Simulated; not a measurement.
# Ba2Ti2S6, r2SCAN: a self-consistent calculation at fixed positions

Program: an electronic-structure code (development build), plane waves with its own PAW datasets. The cell is a known structure type with other elements put in, at an estimated volume. It was generated, and needn't be a real material.

## Input

Lengths are in Å, energies in eV and positions fractional. Keys for the starting density, mixing and convergence are left out.

```yaml
crystal:
  lattice:
    - [4.60731056, 0.0, 0.0]
    - [0.0123872, 4.60729855, 0.0]
    - [0.02477441, 0.02470632, 9.21455103]
  atoms:
    - { symbol: Ba, position: [0.0, 0.0, 0.0] }
    - { symbol: Ba, position: [0.0, 0.0, 0.5] }
    - { symbol: Ti, position: [0.4864, 0.4864, 0.2432] }
    - { symbol: Ti, position: [0.4864, 0.4864, 0.7432] }
    - { symbol: S, position: [0.5093, 0.5093, 0.00905] }
    - { symbol: S, position: [0.5093, 0.5093, 0.50905] }
    - { symbol: S, position: [0.0181, 0.5093, 0.25465] }
    - { symbol: S, position: [0.0181, 0.5093, 0.75465] }
    - { symbol: S, position: [0.5093, 0.0181, 0.25465] }
    - { symbol: S, position: [0.5093, 0.0181, 0.75465] }
kpoints:
  mp_grid: { grid: [4, 4, 2], shift: [0.0, 0.0, 0.5] }
magnetization:
  spin_polarized: true
scf:
  occupations: { method: fermi_dirac }
hamiltonian:
  pseudopotentials: { kind: paw }
  xc: r2scan
basis:
  ecutwfc: 500
```

## Result

- Free energy: -22389.9565 eV per cell, -2238.9956 eV per atom (its zero depends on the PAW datasets)
- Energy extrapolated to zero smearing: -22389.9473 eV per cell
- Valence electrons: 80
- k-points at the start of the run: 10
- Spin: collinear, with every site's spin moment under 0.01 μB

Electrons near each atom are the smooth valence density's integral over a sphere (radii in Å: Ba 1.40, Ti 1.40, S 1.32). The spheres may overlap, only waves up to 11 Å⁻¹ are summed, and the values aren't ionic charges.

| Atom | Electrons |
|---|---|
| Ba 1 | 7.38 |
| Ba 2 | 7.38 |
| Ti 3 | 11.64 |
| Ti 4 | 11.64 |
| S 5 | 5.60 |
| S 6 | 5.60 |
| S 7 | 5.60 |
| S 8 | 5.60 |
| S 9 | 5.60 |
| S 10 | 5.60 |

Long-wave Fourier components of the smooth valence density, as the integral over the cell of the density times exp(-iG·r), in electrons:

| h k l | d, Å | Re | Im |
|---|---|---|---|
| 1 0 0 | 4.607 | -15.3 | -1.63 |
| 0 1 0 | 4.607 | -15.3 | -1.63 |
| 0 0 2 | 4.607 | -15.3 | -1.63 |
| 1 1 0 | 3.262 | 17.0 | 4.20 |
| 0 1 2 | 3.262 | 17.0 | 4.19 |
| 1 0 2 | 3.262 | 17.0 | 4.19 |
| 1 -1 0 | 3.253 | 17.0 | 0.00 |
| 1 0 -2 | 3.253 | 17.0 | 0.00 |
| 0 1 -2 | 3.253 | 17.0 | 0.00 |
| 1 1 2 | 2.667 | 5.14 | -6.54 |
| 1 1 -2 | 2.658 | 4.95 | -2.18 |
| 1 -1 2 | 2.658 | 4.95 | -2.19 |
| 1 -1 -2 | 2.658 | 4.95 | 2.19 |
| 2 0 0 | 2.304 | 23.1 | 0.54 |

This state isn't known to be the ground state.
